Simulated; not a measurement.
# TeK2Cl6, PBE: a self-consistent calculation at fixed positions

Program: an electronic-structure code (development build), plane waves with its own PAW datasets. The cell is disordered. It was generated, and needn't be a real material.

## Input

Lengths are in Å, energies in eV and positions fractional. Keys for the starting density, mixing and convergence are left out.

```yaml
crystal:
  lattice:
    - [7.377773, -0.352612, 0.126364]
    - [-0.430183, 5.419378, -1.491016]
    - [-0.472363, 0.396128, 6.524267]
  atoms:
    - { symbol: Te, position: [0.249081, 0.452034, 0.386638] }
    - { symbol: K, position: [0.877092, 0.465852, 0.930007] }
    - { symbol: K, position: [0.241653, 0.003256, 0.770342] }
    - { symbol: Cl, position: [0.661795, 0.853761, 0.718312] }
    - { symbol: Cl, position: [0.148809, 0.926507, 0.2495] }
    - { symbol: Cl, position: [0.499133, 0.943105, 0.364173] }
    - { symbol: Cl, position: [0.638957, 0.427472, 0.447375] }
    - { symbol: Cl, position: [0.39453, 0.592215, 0.018347] }
    - { symbol: Cl, position: [0.828324, 0.086851, 0.260651] }
kpoints:
  mp_grid: { grid: [3, 4, 3], shift: [0.0, 0.0, 0.5] }
magnetization:
  spin_polarized: false
scf:
  occupations: { method: fermi_dirac }
  lower_state_search: "off"
hamiltonian:
  pseudopotentials: { kind: paw }
  xc: pbe
basis:
  ecutwfc: 420
```

## Result

- Free energy: -16535.5501 eV per cell, -1837.2833 eV per atom (its zero depends on the PAW datasets)
- Energy extrapolated to zero smearing: -16535.4242 eV per cell
- Valence electrons: 76
- k-points at the start of the run: 19
- Spin: not polarised

Electrons near each atom are the smooth valence density's integral over a sphere (radii in Å: Te 1.40, K 1.40, Cl 1.28). The spheres may overlap, only waves up to 11 Å⁻¹ are summed, and the values aren't ionic charges.

| Atom | Electrons |
|---|---|
| Te 1 | 13.78 |
| K 2 | 7.78 |
| K 3 | 7.80 |
| Cl 4 | 6.11 |
| Cl 5 | 6.10 |
| Cl 6 | 6.07 |
| Cl 7 | 6.04 |
| Cl 8 | 6.12 |
| Cl 9 | 6.06 |

Long-wave Fourier components of the smooth valence density, as its integral over the cell times exp(-iG·r), in electrons:

| h k l | d, Å | Re | Im |
|---|---|---|---|
| 1 0 0 | 7.301 | -5.90 | -9.83 |
| 0 0 1 | 6.398 | -7.84 | -11.6 |
| 0 1 0 | 5.468 | -3.54 | 1.26 |
| 1 0 -1 | 5.030 | 14.2 | 5.22 |
| 1 -1 0 | 4.707 | -0.99 | 8.49 |
| 0 1 -1 | 4.667 | 4.99 | 0.80 |
| 1 0 1 | 4.620 | 0.56 | 3.78 |
| 1 1 0 | 4.107 | 1.61 | -2.88 |
| 1 -1 1 | 4.040 | 6.43 | -5.43 |
| 1 1 -1 | 3.832 | -9.32 | -0.22 |
| 0 1 1 | 3.784 | -4.75 | 7.81 |
| 2 0 0 | 3.651 | -17.6 | 0.78 |
| 1 -1 -1 | 3.584 | -13.8 | -4.98 |
| 2 0 -1 | 3.294 | 6.19 | 12.9 |

This state isn't known to be the ground state.
